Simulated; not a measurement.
# CrF3Rb, HSE06: a self-consistent calculation at fixed positions

Program: an electronic-structure code (development build), plane waves with its own PAW datasets. The cell is a known structure type with other elements put in, at an estimated volume. It was generated, and needn't be a real material.

## Input

Lengths are in Å, energies in eV and positions fractional. Keys for the starting density, mixing and convergence are left out.

```yaml
crystal:
  lattice:
    - [4.28361432, 0.0, 0.0]
    - [0.0, 4.28361432, 0.0]
    - [0.0, 0.0, 4.28361432]
  atoms:
    - { symbol: Cr, position: [0.5, 0.5, 0.5], spin: 3.0 }
    - { symbol: F, position: [0.0, 0.5, 0.5], spin: 0.0 }
    - { symbol: F, position: [0.5, 0.0, 0.5], spin: 0.0 }
    - { symbol: F, position: [0.5, 0.5, 0.0], spin: 0.0 }
    - { symbol: Rb, position: [0.0, 0.0, 0.0], spin: 0.0 }
kpoints:
  mp_grid: { grid: [4, 4, 4], shift: [0, 0, 0] }
magnetization:
  spin_polarized: true
scf:
  occupations: { method: cold, width: 0.1701 }
hamiltonian:
  pseudopotentials: { kind: paw }
  xc: hse06
basis:
  ecutwfc: 420
```

## Result

- Free energy: -9076.1614 eV per cell, -1815.2323 eV per atom (its zero depends on the PAW datasets)
- Energy extrapolated to zero smearing: -9076.1614 eV per cell
- Valence electrons: 44
- k-points at the start of the run: 10
- Spin: collinear
- Total spin moment of the cell: about 4.0 μB

Electrons near each atom are the smooth valence density's integral over a sphere (radii in Å: Cr 1.40, F 0.96, Rb 1.40). The spheres may overlap, only waves up to 11 Å⁻¹ are summed, and the values aren't ionic charges. The spin moments are the program's own, from other spheres that don't overlap.

| Atom | Electrons | Spin moment, μB |
|---|---|---|
| Cr 1 | 13.01 | 3.32 |
| F 2 | 6.75 | 0.05 |
| F 3 | 6.75 | 0.05 |
| F 4 | 6.74 | 0.01 |
| Rb 5 | 7.47 | 0.00 |

Long-wave Fourier components of the smooth valence density, as the integral over the cell of the density times exp(-iG·r), in electrons:

| h k l | d, Å | Re | Im |
|---|---|---|---|
| 0 0 1 | 4.284 | -11.6 | 0.00 |
| 0 1 0 | 4.284 | -11.5 | 0.00 |
| 1 0 0 | 4.284 | -11.5 | 0.00 |
| 0 1 1 | 3.029 | 8.08 | 0.00 |
| 0 1 -1 | 3.029 | 8.08 | 0.00 |
| 1 0 1 | 3.029 | 8.08 | 0.00 |
| 1 0 -1 | 3.029 | 8.08 | 0.00 |
| 1 1 0 | 3.029 | 7.97 | 0.00 |
| 1 -1 0 | 3.029 | 7.97 | 0.00 |
| 1 1 1 | 2.473 | 9.56 | 0.00 |
| 1 1 -1 | 2.473 | 9.56 | 0.00 |
| 1 -1 1 | 2.473 | 9.56 | 0.00 |
| 1 -1 -1 | 2.473 | 9.56 | 0.00 |
| 0 0 2 | 2.142 | 22.6 | 0.00 |

This state isn't known to be the ground state. A hybrid can settle in a wrong state on a partly filled d or f shell, so these values are doubtful.
